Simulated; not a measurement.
# CoS4Mo2Rh3Cr3Ge3, PBE: a self-consistent calculation at fixed positions

Program: an electronic-structure code (development build), plane waves with its own PAW datasets. The cell is a stack of two films. It was generated, and needn't be a real material.

## Input

Lengths are in Å, energies in eV and positions fractional. Keys for the starting density, mixing and convergence are left out.

```yaml
crystal:
  lattice:
    - [6.531481, -0.001302, 0.004644]
    - [-0.400032, -3.417108, 0.023941]
    - [0.007775, -0.077335, 10.882623]
  atoms:
    - { symbol: Co, position: [0.186613, 0.211332, 0.247673] }
    - { symbol: S, position: [0.036571, 0.506826, 0.357904] }
    - { symbol: S, position: [0.330201, 0.670788, 0.07443] }
    - { symbol: S, position: [0.482382, 0.314483, 0.324871] }
    - { symbol: S, position: [0.863608, 0.009309, 0.119362] }
    - { symbol: Mo, position: [0.576911, 0.375808, 0.149593] }
    - { symbol: Mo, position: [0.724931, 0.033661, 0.308248] }
    - { symbol: Rh, position: [0.814785, 0.117888, 0.751651] }
    - { symbol: Rh, position: [0.395113, 0.024913, 0.588134] }
    - { symbol: Rh, position: [0.392839, 0.093756, 0.850648] }
    - { symbol: Cr, position: [0.157238, 0.508996, 0.726893] }
    - { symbol: Cr, position: [0.738336, 0.531525, 0.96412] }
    - { symbol: Cr, position: [0.735629, 0.624978, 0.515405] }
    - { symbol: Ge, position: [0.541437, 0.530561, 0.739381] }
    - { symbol: Ge, position: [0.038902, 0.03453, 0.568675] }
    - { symbol: Ge, position: [0.973834, 0.977311, 0.924219] }
kpoints:
  mp_grid: { grid: [3, 5, 2], shift: [0.5, 0.0, 0.0] }
magnetization:
  spin_polarized: false
scf:
  occupations: { method: fermi_dirac }
  lower_state_search: "off"
hamiltonian:
  pseudopotentials: { kind: paw }
  xc: pbe
basis:
  ecutwfc: 420
```

## Result

- Free energy: -60864.1244 eV per cell, -3804.0078 eV per atom (its zero depends on the PAW datasets)
- Energy extrapolated to zero smearing: -60863.7969 eV per cell
- Valence electrons: 204
- k-points at the start of the run: 16
- Spin: not polarised

Electrons near each atom are the smooth valence density's integral over a sphere (radii in Å: Co 1.39, S 1.32, Mo 1.40, Rh 1.40, Cr 1.40, Ge 1.40). The spheres may overlap, only waves up to 11 Å⁻¹ are summed, and the values aren't ionic charges.

| Atom | Electrons |
|---|---|
| Co 1 | 17.25 |
| S 2 | 5.71 |
| S 3 | 5.48 |
| S 4 | 6.65 |
| S 5 | 5.79 |
| Mo 6 | 13.80 |
| Mo 7 | 13.61 |
| Rh 8 | 16.62 |
| Rh 9 | 16.29 |
| Rh 10 | 16.55 |
| Cr 11 | 13.46 |
| Cr 12 | 13.94 |
| Cr 13 | 13.23 |
| Ge 14 | 13.97 |
| Ge 15 | 13.29 |
| Ge 16 | 13.68 |

Long-wave Fourier components of the smooth valence density, as its integral over the cell times exp(-iG·r), in electrons:

| h k l | d, Å | Re | Im |
|---|---|---|---|
| 0 0 1 | 10.882 | -1.11 | 25.7 |
| 1 0 0 | 6.487 | -6.28 | 12.8 |
| 1 0 1 | 5.580 | -0.65 | 5.70 |
| 1 0 -1 | 5.565 | -4.76 | 7.61 |
| 0 0 2 | 5.441 | -26.3 | -4.10 |
| 1 0 2 | 4.175 | -0.55 | 22.8 |
| 1 0 -2 | 4.162 | 18.4 | 9.30 |
| 0 0 3 | 3.627 | -3.92 | 22.5 |
| 0 1 0 | 3.417 | 15.8 | -26.7 |
| 0 1 1 | 3.273 | -17.8 | 0.31 |
| 0 1 -1 | 3.247 | 2.27 | -8.29 |
| 2 0 0 | 3.244 | -7.58 | -2.43 |
| 1 -1 0 | 3.179 | 30.5 | -12.3 |
| 1 0 3 | 3.170 | 25.3 | 15.2 |

This state isn't known to be the ground state.
